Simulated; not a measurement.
# Tm2Co2S6, PBE +U: a self-consistent calculation at fixed positions

Program: an electronic-structure code (development build), plane waves with its own PAW datasets. The cell is a known structure type with other elements put in, at an estimated volume. It was generated, and needn't be a real material.

## Input

Lengths are in Å, energies in eV and positions fractional. Keys for the starting density, mixing and convergence are left out.

```yaml
crystal:
  lattice:
    - [3.77729215, 0.0, 0.0]
    - [1.88864558, -5.84634454, 0.0]
    - [0.0, 0.0, -8.73160749]
  atoms:
    - { symbol: Tm, position: [0.75579, 0.48842, 0.75], spin: 2.0 }
    - { symbol: Tm, position: [0.24421, 0.51158, 0.25], spin: 2.0 }
    - { symbol: Co, position: [0.0, 0.0, 0.0], spin: 3.0 }
    - { symbol: Co, position: [0.0, 0.0, 0.5], spin: 3.0 }
    - { symbol: S, position: [0.35775, 0.2845, 0.94392] }
    - { symbol: S, position: [0.64225, 0.7155, 0.44392] }
    - { symbol: S, position: [0.64225, 0.7155, 0.05608] }
    - { symbol: S, position: [0.35775, 0.2845, 0.55608] }
    - { symbol: S, position: [0.08329, 0.83342, 0.75] }
    - { symbol: S, position: [0.91671, 0.16658, 0.25] }
kpoints:
  mp_grid: { grid: [5, 3, 2], shift: [0.5, 0.0, 0.0] }
magnetization:
  spin_polarized: true
scf:
  occupations: { method: fermi_dirac }
hamiltonian:
  pseudopotentials: { kind: paw }
  xc: pbe
  hubbard:
    projectors: all-electron-ortho-atomic
    sites:
      - { species: Co, l: d, u_eff: 3.69 }
      - { species: Tm, l: f, u_eff: 6.29 }
basis:
  ecutwfc: 420
```

## Result

- Free energy: -41491.9685 eV per cell, -4149.1969 eV per atom (its zero depends on the PAW datasets)
- Energy extrapolated to zero smearing: -41491.8926 eV per cell
- Valence electrons: 116
- k-points at the start of the run: 16 (the crystal's symmetry wasn't imposed)
- Spin: collinear
- Total spin moment of the cell: about 8.3 μB

Electrons near each atom are the smooth valence density's integral over a sphere (radii in Å: Tm 1.40, Co 1.39, S 1.32). The spheres may overlap, only waves up to 11 Å⁻¹ are summed, and the values aren't ionic charges. The spin moments are the program's own, from other spheres that don't overlap.

| Atom | Electrons | Spin moment, μB |
|---|---|---|
| Tm 1 | 20.66 | 1.99 |
| Tm 2 | 20.66 | 1.99 |
| Co 3 | 16.21 | 2.35 |
| Co 4 | 16.21 | 2.35 |
| S 5 | 5.29 | -0.10 |
| S 6 | 5.29 | -0.10 |
| S 7 | 5.29 | -0.10 |
| S 8 | 5.29 | -0.10 |
| S 9 | 5.35 | -0.06 |
| S 10 | 5.35 | -0.06 |

Long-wave Fourier components of the smooth valence density, as its integral over the cell times exp(-iG·r), in electrons:

| h k l | d, Å | Re | Im |
|---|---|---|---|
| 0 1 0 | 5.846 | -8.72 | 0.00 |
| 0 1 1 | 4.858 | 1.01 | 0.00 |
| 0 1 -1 | 4.858 | -1.01 | 0.00 |
| 0 0 2 | 4.366 | -4.00 | 0.00 |
| 1 0 0 | 3.594 | 25.4 | 0.00 |
| 1 1 0 | 3.594 | 25.5 | 0.00 |
| 0 1 2 | 3.498 | 54.8 | 0.00 |
| 0 1 -2 | 3.498 | 54.8 | 0.00 |
| 1 0 1 | 3.324 | -26.3 | 0.00 |
| 1 0 -1 | 3.324 | 26.3 | 0.00 |
| 1 1 1 | 3.324 | 26.4 | 0.00 |
| 1 1 -1 | 3.324 | -26.4 | 0.00 |
| 0 2 0 | 2.923 | 43.2 | 0.00 |
| 1 0 2 | 2.775 | 14.7 | 0.00 |

This state isn't known to be the ground state. An open f shell has many self-consistent states, and a run often ends in a higher one.
